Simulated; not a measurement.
# Cs2Au2Te2, a composed functional: a self-consistent calculation at fixed positions

Program: an electronic-structure code (development build), plane waves with its own PAW datasets. The cell is strained, with displaced atoms. It was generated, and needn't be a real material.

## Input

Lengths are in Å, energies in eV and positions fractional. Keys for the starting density, mixing and convergence are left out.

```yaml
crystal:
  lattice:
    - [6.350855, 0.017513, -4.1e-05]
    - [0.015021, 5.423626, -0.020653]
    - [-4.7e-05, -0.027806, 7.370622]
  atoms:
    - { symbol: Cs, position: [0.242768, 0.526895, 0.75498] }
    - { symbol: Cs, position: [0.73226, 0.532971, 0.274468] }
    - { symbol: Au, position: [0.005893, 0.030702, 0.067662] }
    - { symbol: Au, position: [0.463119, 0.01581, 0.043302] }
    - { symbol: Te, position: [0.273209, 0.969335, 0.332474] }
    - { symbol: Te, position: [0.73865, 0.987516, 0.721332] }
kpoints:
  mp_grid: { grid: [3, 4, 3], shift: [0.0, 0.5, 0.0] }
magnetization:
  spin_polarized: false
scf:
  occupations: { method: fermi_dirac, width: 0.0247 }
  lower_state_search: "off"
hamiltonian:
  pseudopotentials: { kind: paw }
  xc: { exchange: rpw86, correlation: pbe }
basis:
  ecutwfc: 420
```

## Result

- Free energy: -51976.0802 eV per cell, -8662.6800 eV per atom (its zero depends on the PAW datasets)
- Energy extrapolated to zero smearing: -51976.0802 eV per cell
- Valence electrons: 88
- k-points at the start of the run: 18
- Spin: not polarised

Electrons near each atom are the smooth valence density's integral over a sphere (radii in Å: Cs 1.40, Au 1.40, Te 1.40). The spheres may overlap, only waves up to 11 Å⁻¹ are summed, and the values aren't ionic charges.

| Atom | Electrons |
|---|---|
| Cs 1 | 6.66 |
| Cs 2 | 6.67 |
| Au 3 | 17.76 |
| Au 4 | 17.86 |
| Te 5 | 14.22 |
| Te 6 | 14.00 |

Long-wave Fourier components of the smooth valence density, as the integral over the cell of the density times exp(-iG·r), in electrons:

| h k l | d, Å | Re | Im |
|---|---|---|---|
| 0 0 1 | 7.370 | 22.0 | -10.1 |
| 1 0 0 | 6.351 | -3.03 | -4.35 |
| 0 1 0 | 5.423 | 46.5 | 1.13 |
| 1 0 1 | 4.811 | -12.9 | -1.80 |
| 1 0 -1 | 4.811 | 14.4 | -0.26 |
| 0 1 -1 | 4.384 | 20.6 | 3.14 |
| 0 1 1 | 4.353 | 19.9 | -14.0 |
| 1 1 0 | 4.136 | -1.31 | -5.35 |
| 1 -1 0 | 4.113 | -2.70 | -1.65 |
| 0 0 2 | 3.685 | -3.61 | -10.2 |
| 1 1 -1 | 3.615 | 28.9 | 2.64 |
| 1 -1 1 | 3.600 | -26.1 | 0.55 |
| 1 1 1 | 3.598 | -30.4 | -3.33 |
| 1 -1 -1 | 3.583 | 28.8 | 2.47 |

This state isn't known to be the ground state.
